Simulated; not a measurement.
# RbO2Yb, LDA: a self-consistent calculation at fixed positions

Program: an electronic-structure code (development build), plane waves with its own PAW datasets. The cell matches entry 1528052 of the Crystallography Open Database, at 1.039 times its volume per atom.

## Input

Lengths are in Å, energies in eV and positions fractional. Keys for the starting density, mixing and convergence are left out.

```yaml
crystal:
  lattice:
    - [1.72705, 2.991331, 0.0]
    - [-1.72705, 2.991331, 0.0]
    - [0.0, -1.994221, 6.49627]
  atoms:
    - { symbol: Rb, position: [0.0, 0.0, 0.0] }
    - { symbol: O, position: [0.223, 0.223, 0.669] }
    - { symbol: O, position: [0.777, 0.777, 0.331] }
    - { symbol: Yb, position: [0.5, 0.5, 0.5] }
kpoints:
  mp_grid: { grid: [6, 6, 3], shift: [0.0, 0.0, 0.5] }
magnetization:
  spin_polarized: false
scf:
  occupations: { method: fermi_dirac }
  lower_state_search: "off"
hamiltonian:
  pseudopotentials: { kind: paw }
  xc: lda
basis:
  ecutwfc: 420
```

## Result

- Free energy: -17846.7839 eV per cell, -4461.6960 eV per atom (its zero depends on the PAW datasets)
- Energy extrapolated to zero smearing: -17846.6665 eV per cell
- Valence electrons: 45
- k-points at the start of the run: 34
- Spin: not polarised

Electrons near each atom are the smooth valence density's integral over a sphere (radii in Å: Rb 1.40, O 0.95, Yb 1.40). The spheres may overlap, only waves up to 11 Å⁻¹ are summed, and the values aren't ionic charges.

| Atom | Electrons |
|---|---|
| Rb 1 | 7.50 |
| O 2 | 5.62 |
| O 3 | 5.62 |
| Yb 4 | 22.21 |

Long-wave Fourier components of the smooth valence density, as the integral over the cell of the density times exp(-iG·r), in electrons:

| h k l | d, Å | Re | Im |
|---|---|---|---|
| 0 0 1 | 6.496 | -20.0 | 0.00 |
| 0 0 2 | 3.248 | 16.6 | 0.00 |
| 0 1 0 | 2.957 | -10.6 | 0.00 |
| 1 0 0 | 2.957 | -10.6 | 0.00 |
| 1 1 -1 | 2.957 | -10.6 | 0.00 |
| 0 1 -1 | 2.860 | 11.5 | 0.00 |
| 1 0 -1 | 2.860 | 11.5 | 0.00 |
| 1 1 0 | 2.860 | 11.5 | 0.00 |
| 1 1 -2 | 2.549 | 24.2 | 0.00 |
| 0 1 1 | 2.549 | 24.2 | 0.00 |
| 1 0 1 | 2.549 | 24.2 | 0.00 |
| 0 1 -2 | 2.373 | -5.53 | 0.00 |
| 1 0 -2 | 2.373 | -5.53 | 0.00 |
| 1 1 1 | 2.373 | -5.53 | 0.00 |

This state isn't known to be the ground state.
